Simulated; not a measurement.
# Y2Cu2O8, r2SCAN: a self-consistent calculation at fixed positions

Program: an electronic-structure code (development build), plane waves with its own PAW datasets. The cell is a known structure type with other elements put in, at an estimated volume. It was generated, and needn't be a real material.

## Input

Lengths are in Å, energies in eV and positions fractional. Keys for the starting density, mixing and convergence are left out.

```yaml
crystal:
  lattice:
    - [-3.54274646, 3.54274646, 3.11385119]
    - [3.54274646, -3.54274646, 3.11385119]
    - [3.54274646, 3.54274646, -3.11385119]
  atoms:
    - { symbol: "Y", position: [0.0, 0.0, 0.0] }
    - { symbol: "Y", position: [0.75, 0.25, 0.5] }
    - { symbol: Cu, position: [0.5, 0.5, 0.0] }
    - { symbol: Cu, position: [0.25, 0.75, 0.5] }
    - { symbol: O, position: [0.514, 0.332, 0.182] }
    - { symbol: O, position: [0.082, 0.4, 0.318] }
    - { symbol: O, position: [0.15, 0.332, 0.818] }
    - { symbol: O, position: [0.082, 0.764, 0.682] }
    - { symbol: O, position: [0.236, 0.918, 0.318] }
    - { symbol: O, position: [0.668, 0.486, 0.818] }
    - { symbol: O, position: [0.6, 0.918, 0.682] }
    - { symbol: O, position: [0.668, 0.85, 0.182] }
kpoints:
  mp_grid: { grid: [4, 4, 4], shift: [0.0, 0.0, 0.0] }
magnetization:
  spin_polarized: false
scf:
  occupations: { method: fermi_dirac }
  lower_state_search: "off"
hamiltonian:
  pseudopotentials: { kind: paw }
  xc: r2scan
basis:
  ecutwfc: 500
```

## Result

- Free energy: -25524.6682 eV per cell, -2127.0557 eV per atom (its zero depends on the PAW datasets)
- Energy extrapolated to zero smearing: -25524.5042 eV per cell
- Valence electrons: 108
- k-points at the start of the run: 13
- Spin: not polarised

Electrons near each atom are the smooth valence density's integral over a sphere (radii in Å: Y 1.40, Cu 1.40, O 0.95). The spheres may overlap, only waves up to 11 Å⁻¹ are summed, and the values aren't ionic charges.

| Atom | Electrons |
|---|---|
| Y 1 | 8.85 |
| Y 2 | 8.85 |
| Cu 3 | 21.66 |
| Cu 4 | 21.66 |
| O 5 | 5.71 |
| O 6 | 5.71 |
| O 7 | 5.71 |
| O 8 | 5.71 |
| O 9 | 5.71 |
| O 10 | 5.71 |
| O 11 | 5.71 |
| O 12 | 5.71 |

Long-wave Fourier components of the smooth valence density, as its integral over the cell times exp(-iG·r), in electrons:

| h k l | d, Å | Re | Im |
|---|---|---|---|
| 1 0 0 | 4.678 | -10.9 | -10.9 |
| 0 1 0 | 4.678 | -10.9 | 10.9 |
| 0 1 -1 | 4.678 | -10.9 | -10.9 |
| 1 0 -1 | 4.678 | -10.9 | 10.9 |
| 1 -1 1 | 3.543 | 49.3 | 0.00 |
| 1 -1 -1 | 3.543 | 49.3 | 0.00 |
| 0 1 1 | 2.824 | -15.9 | -15.9 |
| 0 1 -2 | 2.824 | -15.9 | 15.9 |
| 1 0 1 | 2.824 | -15.9 | 15.9 |
| 1 0 -2 | 2.824 | -15.9 | -15.9 |
| 1 -2 1 | 2.824 | -15.9 | -15.9 |
| 2 -1 0 | 2.824 | -15.9 | 15.9 |
| 1 -2 0 | 2.824 | -15.9 | 15.9 |
| 2 -1 -1 | 2.824 | -15.9 | -15.9 |

This state isn't known to be the ground state.
